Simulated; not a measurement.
# Ag3Nb, r2SCAN +U: a self-consistent calculation at fixed positions

Program: an electronic-structure code (development build), plane waves with its own PAW datasets. The cell is a known structure type with other elements put in, at an estimated volume. It was generated, and needn't be a real material.

## Input

Lengths are in Å, energies in eV and positions fractional. Keys for the starting density, mixing and convergence are left out.

```yaml
crystal:
  lattice:
    - [0.0, 4.11779158, 0.0]
    - [4.11779158, 0.0, 0.0]
    - [2.05889579, 2.05889579, -4.18107653]
  atoms:
    - { symbol: Ag, position: [0.75, 0.25, 0.5] }
    - { symbol: Ag, position: [0.25, 0.75, 0.5] }
    - { symbol: Ag, position: [0.5, 0.5, 0.0] }
    - { symbol: Nb, position: [0.0, 0.0, 0.0] }
kpoints:
  mp_grid: { grid: [5, 5, 4], shift: [0.5, 0.5, 0.5] }
magnetization:
  spin_polarized: false
scf:
  occupations: { method: fermi_dirac }
  lower_state_search: "off"
hamiltonian:
  pseudopotentials: { kind: paw }
  xc: r2scan
  hubbard:
    projectors: all-electron-ortho-atomic
    sites: [{ species: Nb, l: d, u_eff: 2.89 }]
basis:
  ecutwfc: 500
```

## Result

- Free energy: -27370.3609 eV per cell, -6842.5902 eV per atom (its zero depends on the PAW datasets)
- Energy extrapolated to zero smearing: -27370.3187 eV per cell
- Valence electrons: 70
- k-points at the start of the run: 30
- Spin: not polarised

Electrons near each atom are the smooth valence density's integral over a sphere (radii in Å: Ag 1.40, Nb 1.40). The spheres may overlap, only waves up to 11 Å⁻¹ are summed, and the values aren't ionic charges.

| Atom | Electrons |
|---|---|
| Ag 1 | 18.21 |
| Ag 2 | 18.21 |
| Ag 3 | 18.22 |
| Nb 4 | 11.06 |

Eigenvalues of the Hubbard occupation matrices (for one spin):

- Nb 4 4d: 0.19 0.24 0.47 0.51 0.76

Long-wave Fourier components of the smooth valence density, as its integral over the cell times exp(-iG·r), in electrons:

| h k l | d, Å | Re | Im |
|---|---|---|---|
| 0 0 1 | 4.181 | -6.13 | 0.00 |
| 0 1 0 | 3.694 | -6.23 | 0.00 |
| 0 1 1 | 3.694 | -6.23 | 0.00 |
| 1 0 0 | 3.694 | -6.23 | 0.00 |
| 1 0 1 | 3.694 | -6.23 | 0.00 |
| 1 1 1 | 2.912 | -5.98 | 0.00 |
| 1 -1 0 | 2.912 | -6.00 | 0.00 |
| 1 1 0 | 2.389 | 36.0 | 0.00 |
| 1 1 2 | 2.389 | 36.0 | 0.00 |
| 1 -1 1 | 2.389 | 36.0 | 0.00 |
| 1 -1 -1 | 2.389 | 36.0 | 0.00 |
| 0 1 2 | 2.308 | -5.09 | 0.00 |
| 0 1 -1 | 2.308 | -5.10 | 0.00 |
| 1 0 2 | 2.308 | -5.09 | 0.00 |

This state isn't known to be the ground state.
